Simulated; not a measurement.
# Cu2S2Fe2O2, PBE: a self-consistent calculation at fixed positions

Program: an electronic-structure code (development build), plane waves with its own PAW datasets. The cell matches entry 7129253 of the Crystallography Open Database, at 1.007 times its volume per atom.

## Input

Lengths are in Å, energies in eV and positions fractional. Keys for the starting density, mixing and convergence are left out.

```yaml
crystal:
  lattice:
    - [3.830987, 0.0, 0.0]
    - [0.0, 3.830987, 0.0]
    - [0.0, 0.0, 8.665555]
  atoms:
    - { symbol: Cu, position: [0.75, 0.25, 0.5] }
    - { symbol: Cu, position: [0.25, 0.75, 0.5] }
    - { symbol: S, position: [0.25, 0.25, 0.3442] }
    - { symbol: S, position: [0.75, 0.75, 0.6558] }
    - { symbol: Fe, position: [0.25, 0.75, 0.0] }
    - { symbol: Fe, position: [0.75, 0.25, 0.0] }
    - { symbol: O, position: [0.25, 0.25, 0.9256] }
    - { symbol: O, position: [0.75, 0.75, 0.0744] }
kpoints:
  mp_grid: { grid: [5, 5, 2], shift: [0.5, 0.5, 0.5] }
magnetization:
  spin_polarized: false
scf:
  occupations: { method: fermi_dirac }
  lower_state_search: "off"
hamiltonian:
  pseudopotentials: { kind: paw }
  xc: pbe
basis:
  ecutwfc: 420
```

## Result

- Free energy: -25146.5442 eV per cell, -3143.3180 eV per atom (its zero depends on the PAW datasets)
- Energy extrapolated to zero smearing: -25146.3293 eV per cell
- Valence electrons: 94
- k-points at the start of the run: 6
- Spin: not polarised

Electrons near each atom are the smooth valence density's integral over a sphere (radii in Å: Cu 1.40, S 1.32, Fe 1.40, O 0.95). The spheres may overlap, only waves up to 11 Å⁻¹ are summed, and the values aren't ionic charges.

| Atom | Electrons |
|---|---|
| Cu 1 | 18.74 |
| Cu 2 | 18.74 |
| S 3 | 5.30 |
| S 4 | 5.30 |
| Fe 5 | 15.72 |
| Fe 6 | 15.72 |
| O 7 | 5.59 |
| O 8 | 5.59 |

Long-wave Fourier components of the smooth valence density, as its integral over the cell times exp(-iG·r), in electrons:

| h k l | d, Å | Re | Im |
|---|---|---|---|
| 0 0 1 | 8.666 | -1.92 | 0.00 |
| 0 0 2 | 4.333 | 62.4 | 0.00 |
| 0 1 1 | 3.504 | -1.02 | 0.00 |
| 0 1 -1 | 3.504 | 1.02 | 0.00 |
| 1 0 1 | 3.504 | -1.02 | 0.00 |
| 1 0 -1 | 3.504 | 1.02 | 0.00 |
| 0 0 3 | 2.889 | -0.27 | 0.00 |
| 0 1 2 | 2.870 | 11.3 | 0.00 |
| 0 1 -2 | 2.870 | -11.3 | 0.00 |
| 1 0 2 | 2.870 | 11.3 | 0.00 |
| 1 0 -2 | 2.870 | -11.3 | 0.00 |
| 1 1 0 | 2.709 | 36.6 | 0.00 |
| 1 -1 0 | 2.709 | -36.6 | 0.00 |
| 1 1 1 | 2.586 | -11.0 | 0.00 |

This state isn't known to be the ground state.
